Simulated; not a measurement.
# Mg8In8, r2SCAN: a self-consistent calculation at fixed positions

Program: an electronic-structure code (development build), plane waves with its own PAW datasets. The cell is a slab in vacuum. It was generated, and needn't be a real material.

## Input

Lengths are in Å, energies in eV and positions fractional. Keys for the starting density, mixing and convergence are left out.

```yaml
crystal:
  lattice:
    - [4.174535, 0.0, 0.0]
    - [-0.177007, -4.535785, 0.0]
    - [0.0, 0.0, 32.48598373]
  atoms:
    - { symbol: Mg, position: [0.47151, 0.066228, 0.2616513] }
    - { symbol: Mg, position: [0.469518, 0.947776, 0.39730728] }
    - { symbol: Mg, position: [0.451287, 0.076891, 0.54620182] }
    - { symbol: Mg, position: [0.423612, 0.063481, 0.67411916] }
    - { symbol: Mg, position: [0.481656, 0.569941, 0.33060546] }
    - { symbol: Mg, position: [0.441786, 0.566294, 0.47890101] }
    - { symbol: Mg, position: [0.451473, 0.543646, 0.60007864] }
    - { symbol: Mg, position: [0.397117, 0.531024, 0.7383487] }
    - { symbol: In, position: [0.935911, 0.977257, 0.32610534] }
    - { symbol: In, position: [0.956826, 0.01944, 0.46429451] }
    - { symbol: In, position: [0.991648, 0.083218, 0.60087486] }
    - { symbol: In, position: [0.932283, 0.02067, 0.73732433] }
    - { symbol: In, position: [0.93104, 0.496567, 0.26221666] }
    - { symbol: In, position: [0.963231, 0.57967, 0.39962687] }
    - { symbol: In, position: [0.92195, 0.52382, 0.53909035] }
    - { symbol: In, position: [0.996981, 0.542833, 0.67900557] }
kpoints:
  mp_grid: { grid: [4, 4, 1], shift: [0.0, 0.0, 0.0] }
magnetization:
  spin_polarized: false
scf:
  occupations: { method: fermi_dirac }
  lower_state_search: "off"
hamiltonian:
  pseudopotentials: { kind: paw }
  xc: r2scan
efield:
  axis: 3
  dipole_correction: true
basis:
  ecutwfc: 500
```

## Result

- Free energy: -60303.1707 eV per cell, -3768.9482 eV per atom (its zero depends on the PAW datasets)
- Energy extrapolated to zero smearing: -60303.0435 eV per cell
- Valence electrons: 184
- k-points at the start of the run: 10
- Spin: not polarised

Electrons near each atom are the smooth valence density's integral over a sphere (radii in Å: Mg 1.40, In 1.40). The spheres may overlap, only waves up to 11 Å⁻¹ are summed, and the values aren't ionic charges.

| Atom | Electrons |
|---|---|
| Mg 1 | 8.85 |
| Mg 2 | 9.02 |
| Mg 3 | 9.08 |
| Mg 4 | 8.95 |
| Mg 5 | 9.02 |
| Mg 6 | 8.91 |
| Mg 7 | 8.99 |
| Mg 8 | 8.91 |
| In 9 | 11.60 |
| In 10 | 11.52 |
| In 11 | 11.65 |
| In 12 | 11.53 |
| In 13 | 11.51 |
| In 14 | 11.61 |
| In 15 | 11.65 |
| In 16 | 11.61 |

Long-wave Fourier components of the smooth valence density, as the integral over the cell of the density times exp(-iG·r), in electrons:

| h k l | d, Å | Re | Im |
|---|---|---|---|
| 0 0 1 | 32.486 | -106 | 2.02 |
| 0 0 2 | 16.243 | -17.0 | -2.48 |
| 0 0 3 | 10.829 | 33.8 | 2.37 |
| 0 0 4 | 8.121 | 17.6 | -3.88 |
| 0 0 5 | 6.497 | -19.5 | 6.61 |
| 0 0 6 | 5.414 | -20.4 | -6.74 |
| 0 0 7 | 4.641 | 22.1 | 1.71 |
| 0 1 0 | 4.536 | -0.67 | 5.62 |
| 0 1 1 | 4.492 | 8.39 | -5.81 |
| 0 1 -1 | 4.492 | -7.52 | -5.15 |
| 0 1 2 | 4.369 | -16.3 | 6.01 |
| 0 1 -2 | 4.369 | 14.7 | -1.28 |
| 0 1 3 | 4.184 | 17.8 | -0.25 |
| 0 1 -3 | 4.184 | -12.7 | 8.73 |

This state isn't known to be the ground state.
